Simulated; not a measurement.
# C2Cl2O4Pb2, r2SCAN: a self-consistent calculation at fixed positions

Program: an electronic-structure code (development build), plane waves with its own PAW datasets. The cell matches entry 1532688 of the Crystallography Open Database, at 1.031 times its volume per atom.

## Input

Lengths are in Å, energies in eV and positions fractional. Keys for the starting density, mixing and convergence are left out.

```yaml
crystal:
  lattice:
    - [3.00063979, 2.96543678, 0.0]
    - [3.00063979, -2.96543678, 0.0]
    - [0.86781224, 0.0, -9.47698321]
  atoms:
    - { symbol: C, position: [0.633, 0.367, 0.5] }
    - { symbol: C, position: [0.367, 0.633, 0.5] }
    - { symbol: Cl, position: [0.273, 0.273, 0.8811] }
    - { symbol: Cl, position: [0.727, 0.727, 0.1189] }
    - { symbol: O, position: [0.788, 0.328, 0.6109] }
    - { symbol: O, position: [0.672, 0.212, 0.3891] }
    - { symbol: O, position: [0.212, 0.672, 0.3891] }
    - { symbol: O, position: [0.328, 0.788, 0.6109] }
    - { symbol: Pb, position: [0.7732, 0.7732, 0.777] }
    - { symbol: Pb, position: [0.2268, 0.2268, 0.223] }
kpoints:
  mp_grid: { grid: [4, 4, 2], shift: [0.5, 0.5, 0.5] }
magnetization:
  spin_polarized: false
scf:
  occupations: { method: methfessel_paxton, width: 0.0722 }
hamiltonian:
  pseudopotentials: { kind: paw }
  xc: r2scan
basis:
  ecutwfc: 500
```

## Result

- Free energy: -28789.2409 eV per cell, -2878.9241 eV per atom (its zero depends on the PAW datasets)
- Energy extrapolated to zero smearing: -28789.2409 eV per cell
- Valence electrons: 74
- k-points at the start of the run: 10
- Spin: not polarised

Electrons near each atom are the smooth valence density's integral over a sphere (radii in Å: C 1.06, Cl 1.28, O 0.95, Pb 1.40). The spheres may overlap, only waves up to 11 Å⁻¹ are summed, and the values aren't ionic charges.

| Atom | Electrons |
|---|---|
| C 1 | 5.38 |
| C 2 | 5.38 |
| Cl 3 | 6.20 |
| Cl 4 | 6.20 |
| O 5 | 5.94 |
| O 6 | 5.94 |
| O 7 | 5.94 |
| O 8 | 5.94 |
| Pb 9 | 11.70 |
| Pb 10 | 11.70 |

Long-wave Fourier components of the smooth valence density, as its integral over the cell times exp(-iG·r), in electrons:

| h k l | d, Å | Re | Im |
|---|---|---|---|
| 0 0 1 | 9.477 | -11.3 | 0.00 |
| 0 0 2 | 4.739 | -8.94 | 0.00 |
| 0 1 0 | 4.210 | -4.78 | 0.00 |
| 1 0 0 | 4.210 | -4.78 | 0.00 |
| 0 1 1 | 3.942 | -7.39 | 0.00 |
| 1 0 1 | 3.942 | -7.39 | 0.00 |
| 0 1 -1 | 3.759 | 16.6 | 0.00 |
| 1 0 -1 | 3.759 | 16.6 | 0.00 |
| 0 1 2 | 3.253 | -2.44 | 0.00 |
| 1 0 2 | 3.253 | -2.44 | 0.00 |
| 0 0 3 | 3.159 | -7.41 | 0.00 |
| 0 1 -2 | 3.051 | -8.23 | 0.00 |
| 1 0 -2 | 3.051 | -8.23 | 0.00 |
| 1 1 0 | 2.988 | -3.39 | 0.00 |

This state isn't known to be the ground state.
